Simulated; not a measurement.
# Ge3U, PBE: a self-consistent calculation at fixed positions

Program: an electronic-structure code (development build), plane waves with its own PAW datasets. The cell is a known structure type with other elements put in, at an estimated volume. It was generated, and needn't be a real material.

## Input

Lengths are in Å, energies in eV and positions fractional. Keys for the starting density, mixing and convergence are left out.

```yaml
crystal:
  lattice:
    - [4.225363, 0.0, 0.0]
    - [0.0, 4.225363, 0.0]
    - [0.0, 0.0, 4.225363]
  atoms:
    - { symbol: Ge, position: [0.0, 0.5, 0.5] }
    - { symbol: Ge, position: [0.5, 0.0, 0.5] }
    - { symbol: Ge, position: [0.5, 0.5, 0.0] }
    - { symbol: U, position: [0.0, 0.0, 0.0] }
kpoints:
  mp_grid: { grid: [4, 4, 4], shift: [0.0, 0.0, 0.0] }
magnetization:
  spin_polarized: false
scf:
  occupations: { method: fermi_dirac }
  lower_state_search: "off"
hamiltonian:
  pseudopotentials: { kind: paw }
  xc: pbe
basis:
  ecutwfc: 420
```

## Result

- Free energy: -26976.8400 eV per cell, -6744.2100 eV per atom (its zero depends on the PAW datasets)
- Energy extrapolated to zero smearing: -26976.7655 eV per cell
- Valence electrons: 56
- k-points at the start of the run: 10
- Spin: not polarised

Electrons near each atom are the smooth valence density's integral over a sphere (radii in Å: Ge 1.40, U 1.40). The spheres may overlap, only waves up to 11 Å⁻¹ are summed, and the values aren't ionic charges.

| Atom | Electrons |
|---|---|
| Ge 1 | 12.96 |
| Ge 2 | 12.96 |
| Ge 3 | 12.96 |
| U 4 | 10.89 |

Long-wave Fourier components of the smooth valence density, as the integral over the cell of the density times exp(-iG·r), in electrons:

| h k l | d, Å | Re | Im |
|---|---|---|---|
| 0 0 1 | 4.225 | -2.82 | 0.00 |
| 0 1 0 | 4.225 | -2.82 | 0.00 |
| 1 0 0 | 4.225 | -2.82 | 0.00 |
| 0 1 1 | 2.988 | -4.33 | 0.00 |
| 0 1 -1 | 2.988 | -4.33 | 0.00 |
| 1 0 1 | 2.988 | -4.33 | 0.00 |
| 1 0 -1 | 2.988 | -4.33 | 0.00 |
| 1 1 0 | 2.988 | -4.33 | 0.00 |
| 1 -1 0 | 2.988 | -4.33 | 0.00 |
| 1 1 1 | 2.439 | 28.9 | 0.00 |
| 1 1 -1 | 2.439 | 28.9 | 0.00 |
| 1 -1 1 | 2.439 | 28.9 | 0.00 |
| 1 -1 -1 | 2.439 | 28.9 | 0.00 |
| 0 0 2 | 2.113 | 25.2 | 0.00 |

This state isn't known to be the ground state.
